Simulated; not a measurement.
# Se7KAs2In, r2SCAN: a self-consistent calculation at fixed positions

Program: an electronic-structure code (development build), plane waves with its own PAW datasets. The cell is a known structure type with other elements put in, at an estimated volume. It was generated, and needn't be a real material.

## Input

Lengths are in Å, energies in eV and positions fractional. Keys for the starting density, mixing and convergence are left out.

```yaml
crystal:
  lattice:
    - [4.68176, 5.333363, 0.0]
    - [4.68176, -5.333363, 0.0]
    - [1.046138, 0.0, -6.675957]
  atoms:
    - { symbol: Se, position: [0.7083, 0.6281, 0.296] }
    - { symbol: Se, position: [0.3719, 0.2917, 0.704] }
    - { symbol: Se, position: [0.8905, 0.5137, 0.824] }
    - { symbol: Se, position: [0.4863, 0.1095, 0.176] }
    - { symbol: K, position: [0.916, 0.084, 0.5] }
    - { symbol: As, position: [0.9627, 0.6395, 0.0868] }
    - { symbol: As, position: [0.3605, 0.0373, 0.9132] }
    - { symbol: In, position: [0.5, 0.5, 0.0] }
    - { symbol: Se, position: [0.0375, 0.9625, 0.0] }
    - { symbol: Se, position: [0.1772, 0.5294, 0.2538] }
    - { symbol: Se, position: [0.4706, 0.8228, 0.7462] }
kpoints:
  mp_grid: { grid: [3, 3, 3], shift: [0.0, 0.0, 0.0] }
magnetization:
  spin_polarized: false
scf:
  occupations: { method: fermi_dirac }
  lower_state_search: "off"
hamiltonian:
  pseudopotentials: { kind: paw }
  xc: r2scan
basis:
  ecutwfc: 500
```

## Result

- Free energy: -55233.1327 eV per cell, -5021.1939 eV per atom (its zero depends on the PAW datasets)
- Energy extrapolated to zero smearing: -55233.1327 eV per cell
- Valence electrons: 164
- k-points at the start of the run: 10
- Spin: not polarised

Electrons near each atom are the smooth valence density's integral over a sphere (radii in Å: Se 1.40, K 1.40, As 1.40, In 1.40). The spheres may overlap, only waves up to 11 Å⁻¹ are summed, and the values aren't ionic charges.

| Atom | Electrons |
|---|---|
| Se 1 | 15.19 |
| Se 2 | 15.19 |
| Se 3 | 15.19 |
| Se 4 | 15.19 |
| K 5 | 7.79 |
| As 6 | 14.92 |
| As 7 | 14.92 |
| In 8 | 11.27 |
| Se 9 | 15.24 |
| Se 10 | 15.19 |
| Se 11 | 15.19 |

Long-wave Fourier components of the smooth valence density, as its integral over the cell times exp(-iG·r), in electrons:

| h k l | d, Å | Re | Im |
|---|---|---|---|
| 0 1 0 | 6.989 | -11.2 | 11.1 |
| 1 0 0 | 6.989 | -11.2 | -11.1 |
| 0 0 1 | 6.676 | 45.5 | 0.00 |
| 1 -1 0 | 5.333 | 2.69 | -33.8 |
| 0 1 1 | 5.137 | 13.3 | 23.7 |
| 1 0 1 | 5.137 | 13.3 | -23.7 |
| 1 1 0 | 4.625 | -33.0 | 0.00 |
| 0 1 -1 | 4.568 | -6.49 | -4.40 |
| 1 0 -1 | 4.568 | -6.49 | 4.40 |
| 1 -1 1 | 4.167 | -5.44 | -34.3 |
| 1 -1 -1 | 4.167 | -5.44 | -34.3 |
| 1 1 1 | 4.112 | 18.1 | 0.00 |
| 1 1 -1 | 3.553 | -27.5 | 0.00 |
| 0 2 0 | 3.494 | 36.4 | -29.5 |

This state isn't known to be the ground state.
